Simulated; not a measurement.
# Nb5Sr2O9, RPBE: a self-consistent calculation at fixed positions

Program: an electronic-structure code (development build), plane waves with its own PAW datasets. The cell is strained, with displaced atoms. It was generated, and needn't be a real material.

## Input

Lengths are in Å, energies in eV and positions fractional. Keys for the starting density, mixing and convergence are left out.

```yaml
crystal:
  lattice:
    - [4.203527, 0.013671, -0.019257]
    - [0.013671, 4.21166, 0.005019]
    - [-0.056009, 0.014599, 12.25227]
  atoms:
    - { symbol: Nb, position: [0.994235, 0.502757, 0.495785] }
    - { symbol: Nb, position: [0.496684, 0.008596, 0.499344] }
    - { symbol: Nb, position: [0.506414, 0.508309, 0.339815] }
    - { symbol: Nb, position: [0.487216, 0.507838, 0.667258] }
    - { symbol: Nb, position: [0.48985, 0.494545, 0.999119] }
    - { symbol: Sr, position: [0.994866, 0.992856, 0.170215] }
    - { symbol: Sr, position: [0.016765, 0.004221, 0.831259] }
    - { symbol: O, position: [0.994149, 0.005646, 0.498607] }
    - { symbol: O, position: [0.010773, 0.519341, 0.323895] }
    - { symbol: O, position: [0.492819, 0.017401, 0.323764] }
    - { symbol: O, position: [0.996903, 0.504766, 0.677238] }
    - { symbol: O, position: [0.509755, 0.000902, 0.674313] }
    - { symbol: O, position: [0.499981, 0.495261, 0.157257] }
    - { symbol: O, position: [0.490024, 0.529557, 0.836] }
    - { symbol: O, position: [0.009331, 0.49949, 0.998044] }
    - { symbol: O, position: [0.501484, 0.995949, 0.003813] }
kpoints:
  mp_grid: { grid: [4, 4, 2], shift: [0.5, 0.5, 0.0] }
magnetization:
  spin_polarized: false
scf:
  occupations: { method: fermi_dirac, width: 0.0164 }
  lower_state_search: "off"
hamiltonian:
  pseudopotentials: { kind: paw }
  xc: rpbe
basis:
  ecutwfc: 420
```

## Result

- Free energy: -35038.0695 eV per cell, -2189.8793 eV per atom (its zero depends on the PAW datasets)
- Energy extrapolated to zero smearing: -35038.0669 eV per cell
- Valence electrons: 139
- k-points at the start of the run: 16
- Spin: not polarised

Electrons near each atom are the smooth valence density's integral over a sphere (radii in Å: Nb 1.40, Sr 1.40, O 0.95). The spheres may overlap, only waves up to 11 Å⁻¹ are summed, and the values aren't ionic charges.

| Atom | Electrons |
|---|---|
| Nb 1 | 11.68 |
| Nb 2 | 11.69 |
| Nb 3 | 11.63 |
| Nb 4 | 11.66 |
| Nb 5 | 11.77 |
| Sr 6 | 7.95 |
| Sr 7 | 7.96 |
| O 8 | 5.81 |
| O 9 | 5.75 |
| O 10 | 5.73 |
| O 11 | 5.72 |
| O 12 | 5.74 |
| O 13 | 5.72 |
| O 14 | 5.74 |
| O 15 | 5.69 |
| O 16 | 5.68 |

Long-wave Fourier components of the smooth valence density, as its integral over the cell times exp(-iG·r), in electrons:

| h k l | d, Å | Re | Im |
|---|---|---|---|
| 0 0 1 | 12.252 | -14.5 | -0.07 |
| 0 0 2 | 6.126 | 12.7 | 1.03 |
| 0 1 0 | 4.212 | -19.8 | 1.36 |
| 1 0 0 | 4.203 | -19.9 | -1.84 |
| 0 0 3 | 4.084 | 11.3 | -2.62 |
| 1 0 -1 | 3.987 | -4.95 | -0.94 |
| 0 1 1 | 3.986 | -4.62 | -0.15 |
| 0 1 -1 | 3.980 | -3.39 | 0.63 |
| 1 0 1 | 3.965 | -2.86 | -1.63 |
| 1 0 -2 | 3.481 | 1.54 | -0.48 |
| 0 1 2 | 3.474 | 2.01 | -2.37 |
| 0 1 -2 | 3.467 | 3.22 | -0.66 |
| 1 0 2 | 3.451 | 3.22 | 0.86 |
| 0 0 4 | 3.063 | 11.8 | 1.26 |

This state isn't known to be the ground state.
